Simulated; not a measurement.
# Ge8Pr4, r2SCAN: a self-consistent calculation at fixed positions

Program: an electronic-structure code (development build), plane waves with its own PAW datasets. The cell is a known structure type with other elements put in, then strained and with its atoms displaced. It was generated, and needn't be a real material.

## Input

Lengths are in Å, energies in eV and positions fractional. Keys for the starting density, mixing and convergence are left out.

```yaml
crystal:
  lattice:
    - [6.825168, 0.018267, 0.066316]
    - [0.009938, 3.820169, 0.014842]
    - [0.089724, 0.036909, 9.114017]
  atoms:
    - { symbol: Ge, position: [0.858201, 0.2408, 0.046136] }
    - { symbol: Ge, position: [0.634623, 0.728996, 0.536967] }
    - { symbol: Ge, position: [0.381737, 0.263103, 0.460605] }
    - { symbol: Ge, position: [0.135848, 0.74377, 0.955941] }
    - { symbol: Pr, position: [0.253039, 0.229644, 0.175474] }
    - { symbol: Pr, position: [0.250744, 0.760622, 0.672409] }
    - { symbol: Pr, position: [0.755347, 0.271957, 0.332314] }
    - { symbol: Pr, position: [0.754343, 0.751774, 0.815619] }
    - { symbol: Ge, position: [0.938108, 0.253729, 0.639562] }
    - { symbol: Ge, position: [0.562085, 0.751865, 0.131139] }
    - { symbol: Ge, position: [0.437394, 0.264658, 0.863658] }
    - { symbol: Ge, position: [0.068452, 0.750569, 0.368669] }
kpoints:
  mp_grid: { grid: [3, 5, 2], shift: [0.0, 0.0, 0.0] }
magnetization:
  spin_polarized: false
scf:
  occupations: { method: cold, width: 0.1267 }
  lower_state_search: standard
hamiltonian:
  pseudopotentials: { kind: paw }
  xc: r2scan
basis:
  ecutwfc: 500
```

## Result

- Free energy: -62213.9020 eV per cell, -5184.4918 eV per atom (its zero depends on the PAW datasets)
- Energy extrapolated to zero smearing: -62213.9020 eV per cell
- Valence electrons: 164
- k-points at the start of the run: 16
- Spin: not polarised

Electrons near each atom are the smooth valence density's integral over a sphere (radii in Å: Ge 1.40, Pr 1.40). The spheres may overlap, only waves up to 11 Å⁻¹ are summed, and the values aren't ionic charges.

| Atom | Electrons |
|---|---|
| Ge 1 | 13.04 |
| Ge 2 | 13.23 |
| Ge 3 | 13.17 |
| Ge 4 | 13.08 |
| Pr 5 | 10.63 |
| Pr 6 | 10.67 |
| Pr 7 | 10.71 |
| Pr 8 | 10.66 |
| Ge 9 | 13.10 |
| Ge 10 | 13.01 |
| Ge 11 | 13.02 |
| Ge 12 | 13.04 |

Long-wave Fourier components of the smooth valence density, as the integral over the cell of the density times exp(-iG·r), in electrons:

| h k l | d, Å | Re | Im |
|---|---|---|---|
| 0 0 1 | 9.113 | -1.39 | 0.83 |
| 1 0 0 | 6.824 | -1.24 | 0.70 |
| 1 0 1 | 5.514 | 1.95 | -0.08 |
| 1 0 -1 | 5.412 | 1.54 | -1.55 |
| 0 0 2 | 4.556 | 14.2 | -0.20 |
| 1 0 2 | 3.824 | 6.63 | 0.50 |
| 0 1 0 | 3.820 | -2.74 | 0.13 |
| 1 0 -2 | 3.756 | -11.4 | 0.54 |
| 0 1 1 | 3.533 | -0.97 | -1.16 |
| 0 1 -1 | 3.513 | 6.17 | 0.71 |
| 2 0 0 | 3.412 | -1.33 | 0.48 |
| 1 1 0 | 3.341 | 3.69 | -0.52 |
| 1 -1 0 | 3.326 | 0.64 | -2.38 |
| 2 0 1 | 3.216 | -12.9 | 0.69 |

This state isn't known to be the ground state. Spin polarisation was switched off, and a magnetic state may lie much lower.
